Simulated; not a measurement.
# KAg2PS4, a composed functional: a self-consistent calculation at fixed positions

Program: an electronic-structure code (development build), plane waves with its own PAW datasets. The cell is a slab in vacuum. It was generated, and needn't be a real material.

## Input

Lengths are in Å, energies in eV and positions fractional. Keys for the starting density, mixing and convergence are left out.

```yaml
crystal:
  lattice:
    - [10.322531, 0.0, 0.0]
    - [-1.042392, 6.050436, 0.0]
    - [0.0, 0.0, 19.03860992]
  atoms:
    - { symbol: K, position: [0.555896, 0.461527, 0.44646117] }
    - { symbol: Ag, position: [0.927504, 0.622074, 0.48364998] }
    - { symbol: Ag, position: [0.666836, 0.992049, 0.55353883] }
    - { symbol: P, position: [0.293621, 0.816499, 0.51731299] }
    - { symbol: S, position: [0.818927, 0.226066, 0.47117306] }
    - { symbol: S, position: [0.272275, 0.496393, 0.52149097] }
    - { symbol: S, position: [0.148394, 0.89582, 0.45785553] }
    - { symbol: S, position: [0.469427, 0.965714, 0.47095682] }
kpoints:
  mp_grid: { grid: [2, 3, 1], shift: [0.0, 0.0, 0.0] }
magnetization:
  spin_polarized: false
scf:
  occupations: { method: fermi_dirac }
  lower_state_search: "off"
hamiltonian:
  pseudopotentials: { kind: paw }
  xc: { exchange: b88, correlation: lyp }
efield:
  axis: 3
  dipole_correction: true
basis:
  ecutwfc: 420
```

## Result

- Free energy: -21141.9840 eV per cell, -2642.7480 eV per atom (its zero depends on the PAW datasets)
- Energy extrapolated to zero smearing: -21141.8904 eV per cell
- Valence electrons: 76
- k-points at the start of the run: 4
- Spin: not polarised

Electrons near each atom are the smooth valence density's integral over a sphere (radii in Å: K 1.40, Ag 1.40, P 1.39, S 1.32). The spheres may overlap, only waves up to 11 Å⁻¹ are summed, and the values aren't ionic charges.

| Atom | Electrons |
|---|---|
| K 1 | 7.81 |
| Ag 2 | 17.86 |
| Ag 3 | 17.91 |
| P 4 | 5.30 |
| S 5 | 5.12 |
| S 6 | 5.43 |
| S 7 | 5.36 |
| S 8 | 5.38 |

Long-wave Fourier components of the smooth valence density, as its integral over the cell times exp(-iG·r), in electrons:

| h k l | d, Å | Re | Im |
|---|---|---|---|
| 0 0 1 | 19.039 | -72.7 | -0.98 |
| 1 0 0 | 10.173 | -2.11 | 16.2 |
| 0 0 2 | 9.519 | 63.4 | 1.90 |
| 1 0 1 | 8.972 | -1.34 | -18.0 |
| 1 0 -1 | 8.972 | 3.91 | -12.6 |
| 1 0 2 | 6.951 | 5.71 | 17.7 |
| 1 0 -2 | 6.951 | -3.68 | 7.57 |
| 0 0 3 | 6.346 | -50.0 | -2.75 |
| 0 1 0 | 6.050 | 3.58 | 13.0 |
| 0 1 1 | 5.766 | -2.72 | -6.31 |
| 0 1 -1 | 5.766 | -2.92 | -19.3 |
| 1 -1 0 | 5.638 | -19.1 | -2.48 |
| 1 -1 1 | 5.406 | 9.48 | 0.48 |
| 1 -1 -1 | 5.406 | 27.5 | 5.35 |

This state isn't known to be the ground state.
